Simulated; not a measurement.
# Al2Rb6P4, LDA: a self-consistent calculation at fixed positions

Program: an electronic-structure code (development build), plane waves with its own PAW datasets. The cell is a known structure type with other elements put in, at an estimated volume. It was generated, and needn't be a real material.

## Input

Lengths are in Å, energies in eV and positions fractional. Keys for the starting density, mixing and convergence are left out.

```yaml
crystal:
  lattice:
    - [4.813564, 4.660064, 0.0]
    - [4.813564, -4.660064, 0.0]
    - [3.335483, 0.0, -8.906937]
  atoms:
    - { symbol: Al, position: [0.2147, 0.7853, 0.75] }
    - { symbol: Al, position: [0.7853, 0.2147, 0.25] }
    - { symbol: Rb, position: [0.15627, 0.84373, 0.25] }
    - { symbol: Rb, position: [0.84373, 0.15627, 0.75] }
    - { symbol: P, position: [0.09941, 0.65795, 0.64484] }
    - { symbol: P, position: [0.34205, 0.90059, 0.85516] }
    - { symbol: P, position: [0.90059, 0.34205, 0.35516] }
    - { symbol: P, position: [0.65795, 0.09941, 0.14484] }
    - { symbol: Rb, position: [0.34199, 0.24225, 0.4823] }
    - { symbol: Rb, position: [0.75775, 0.65801, 0.0177] }
    - { symbol: Rb, position: [0.65801, 0.75775, 0.5177] }
    - { symbol: Rb, position: [0.24225, 0.34199, 0.9823] }
kpoints:
  mp_grid: { grid: [3, 3, 2], shift: [0.5, 0.5, 0.0] }
magnetization:
  spin_polarized: false
scf:
  occupations: { method: fermi_dirac }
  lower_state_search: "off"
hamiltonian:
  pseudopotentials: { kind: paw }
  xc: lda
basis:
  ecutwfc: 420
```

## Result

- Free energy: -22950.0078 eV per cell, -1912.5006 eV per atom (its zero depends on the PAW datasets)
- Energy extrapolated to zero smearing: -22950.0077 eV per cell
- Valence electrons: 80
- k-points at the start of the run: 8
- Spin: not polarised

Electrons near each atom are the smooth valence density's integral over a sphere (radii in Å: Al 1.40, Rb 1.40, P 1.39). The spheres may overlap, only waves up to 11 Å⁻¹ are summed, and the values aren't ionic charges.

| Atom | Electrons |
|---|---|
| Al 1 | 3.66 |
| Al 2 | 3.66 |
| Rb 3 | 7.45 |
| Rb 4 | 7.45 |
| P 5 | 4.75 |
| P 6 | 4.75 |
| P 7 | 4.75 |
| P 8 | 4.75 |
| Rb 9 | 7.46 |
| Rb 10 | 7.46 |
| Rb 11 | 7.46 |
| Rb 12 | 7.46 |

Long-wave Fourier components of the smooth valence density, as its integral over the cell times exp(-iG·r), in electrons:

| h k l | d, Å | Re | Im |
|---|---|---|---|
| 0 1 0 | 6.480 | 4.16 | 0.00 |
| 1 0 0 | 6.480 | 4.16 | 0.00 |
| 0 1 1 | 6.010 | -3.24 | 0.00 |
| 1 0 1 | 6.010 | 3.24 | 0.00 |
| 0 1 -1 | 4.706 | -0.36 | 0.00 |
| 1 0 -1 | 4.706 | 0.36 | 0.00 |
| 1 -1 0 | 4.660 | -0.79 | 0.00 |
| 1 1 0 | 4.508 | -5.38 | 0.00 |
| 0 0 2 | 4.454 | 5.27 | 0.00 |
| 0 1 2 | 4.197 | -6.78 | 0.00 |
| 1 0 2 | 4.197 | -6.78 | 0.00 |
| 1 -1 1 | 4.129 | -7.46 | 0.00 |
| 1 -1 -1 | 4.129 | 7.46 | 0.00 |
| 1 1 2 | 3.932 | -22.6 | 0.00 |

This state isn't known to be the ground state.
